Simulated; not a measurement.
# PbPt2, PBE: a self-consistent calculation at fixed positions

Program: an electronic-structure code (development build), plane waves with its own PAW datasets. The cell is a known structure type with other elements put in, at an estimated volume. It was generated, and needn't be a real material.

## Input

Lengths are in Å, energies in eV and positions fractional. Keys for the starting density, mixing and convergence are left out.

```yaml
crystal:
  lattice:
    - [0.0, 0.0, 4.281504]
    - [3.005255, 0.0, 0.0]
    - [1.502628, 4.504602, -2.140752]
  atoms:
    - { symbol: Pb, position: [0.0, 0.0, 0.0] }
    - { symbol: Pt, position: [0.353, 0.647, 0.706] }
    - { symbol: Pt, position: [0.647, 0.353, 0.294] }
kpoints:
  mp_grid: { grid: [5, 6, 4], shift: [0.5, 0.5, 0.0] }
magnetization:
  spin_polarized: false
scf:
  occupations: { method: fermi_dirac }
  lower_state_search: "off"
hamiltonian:
  pseudopotentials: { kind: paw }
  xc: pbe
basis:
  ecutwfc: 420
```

## Result

- Free energy: -36951.6672 eV per cell, -12317.2224 eV per atom (its zero depends on the PAW datasets)
- Energy extrapolated to zero smearing: -36951.6342 eV per cell
- Valence electrons: 50
- k-points at the start of the run: 60
- Spin: not polarised

Electrons near each atom are the smooth valence density's integral over a sphere (radii in Å: Pb 1.40, Pt 1.40). The spheres may overlap, only waves up to 11 Å⁻¹ are summed, and the values aren't ionic charges.

| Atom | Electrons |
|---|---|
| Pb 1 | 12.12 |
| Pt 2 | 16.87 |
| Pt 3 | 16.87 |

Long-wave Fourier components of the smooth valence density, as its integral over the cell times exp(-iG·r), in electrons:

| h k l | d, Å | Re | Im |
|---|---|---|---|
| 0 0 1 | 4.505 | 2.46 | 0.00 |
| 1 0 0 | 3.867 | -6.60 | 0.00 |
| 1 0 -1 | 3.867 | -6.60 | 0.00 |
| 0 1 0 | 2.851 | -5.43 | 0.00 |
| 0 1 1 | 2.851 | -5.43 | 0.00 |
| 1 1 0 | 2.460 | 23.3 | 0.00 |
| 1 -1 -1 | 2.460 | 23.3 | 0.00 |
| 1 0 1 | 2.459 | 22.1 | 0.00 |
| 1 0 -2 | 2.459 | 22.1 | 0.00 |
| 0 0 2 | 2.252 | -8.00 | 0.00 |
| 1 1 1 | 2.159 | 0.97 | 0.00 |
| 1 1 -1 | 2.159 | 0.97 | 0.00 |
| 1 -1 -2 | 2.159 | 0.97 | 0.00 |
| 1 -1 0 | 2.159 | 0.97 | 0.00 |

This state isn't known to be the ground state.
